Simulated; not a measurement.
# Mn2Sb2S4Br2, revPBE: a self-consistent calculation at fixed positions

Program: an electronic-structure code (development build), plane waves with its own PAW datasets. The cell is strained, with displaced atoms. It was generated, and needn't be a real material.

## Input

Lengths are in Å, energies in eV and positions fractional. Keys for the starting density, mixing and convergence are left out.

```yaml
crystal:
  lattice:
    - [-0.071432, 3.852993, -0.029691]
    - [6.446488, -2.043997, -0.123942]
    - [0.379267, 0.070788, -9.35134]
  atoms:
    - { symbol: Mn, position: [0.006688, 0.009719, 0.504927] }
    - { symbol: Sb, position: [0.298153, 0.57435, 0.812762] }
    - { symbol: Sb, position: [0.692694, 0.414372, 0.187487] }
    - { symbol: S, position: [0.914516, 0.845727, 0.754011] }
    - { symbol: S, position: [0.070198, 0.160583, 0.234725] }
    - { symbol: Br, position: [0.360085, 0.711862, 0.435998] }
    - { symbol: Br, position: [0.637882, 0.250571, 0.572402] }
    - { symbol: S, position: [0.359311, 0.721508, 0.052196] }
    - { symbol: S, position: [0.652628, 0.281876, 0.953677] }
    - { symbol: Mn, position: [0.993614, 0.008484, 0.99022] }
kpoints:
  mp_grid: { grid: [5, 3, 2], shift: [0.0, 0.0, 0.5] }
magnetization:
  spin_polarized: false
scf:
  occupations: { method: fermi_dirac }
  lower_state_search: "off"
hamiltonian:
  pseudopotentials: { kind: paw }
  xc: revpbe
basis:
  ecutwfc: 420
```

## Result

- Free energy: -29979.4382 eV per cell, -2997.9438 eV per atom (its zero depends on the PAW datasets)
- Energy extrapolated to zero smearing: -29979.1991 eV per cell
- Valence electrons: 98
- k-points at the start of the run: 15
- Spin: not polarised

Electrons near each atom are the smooth valence density's integral over a sphere (radii in Å: Mn 1.40, Sb 1.40, S 1.32, Br 1.40). The spheres may overlap, only waves up to 11 Å⁻¹ are summed, and the values aren't ionic charges.

| Atom | Electrons |
|---|---|
| Mn 1 | 14.06 |
| Sb 2 | 12.94 |
| Sb 3 | 13.03 |
| S 4 | 5.31 |
| S 5 | 5.34 |
| Br 6 | 6.02 |
| Br 7 | 6.06 |
| S 8 | 5.27 |
| S 9 | 5.36 |
| Mn 10 | 14.10 |

Long-wave Fourier components of the smooth valence density, as its integral over the cell times exp(-iG·r), in electrons:

| h k l | d, Å | Re | Im |
|---|---|---|---|
| 0 0 1 | 9.340 | 10.2 | 1.44 |
| 0 1 0 | 6.396 | 6.79 | -2.55 |
| 0 1 1 | 5.439 | -19.8 | 1.02 |
| 0 1 -1 | 5.130 | 2.93 | -1.98 |
| 0 0 2 | 4.670 | 13.7 | -0.38 |
| 0 1 2 | 3.889 | 20.8 | -1.28 |
| 1 -1 0 | 3.726 | 15.8 | 2.51 |
| 0 1 -2 | 3.664 | 39.4 | -0.25 |
| 1 0 0 | 3.650 | 13.4 | 0.21 |
| 1 -1 -1 | 3.463 | 10.6 | -0.54 |
| 1 -1 1 | 3.459 | -11.8 | 1.56 |
| 1 0 1 | 3.439 | 8.65 | 2.41 |
| 1 0 -1 | 3.361 | -11.7 | -0.38 |
| 0 2 0 | 3.198 | 17.5 | -3.04 |

This state isn't known to be the ground state.
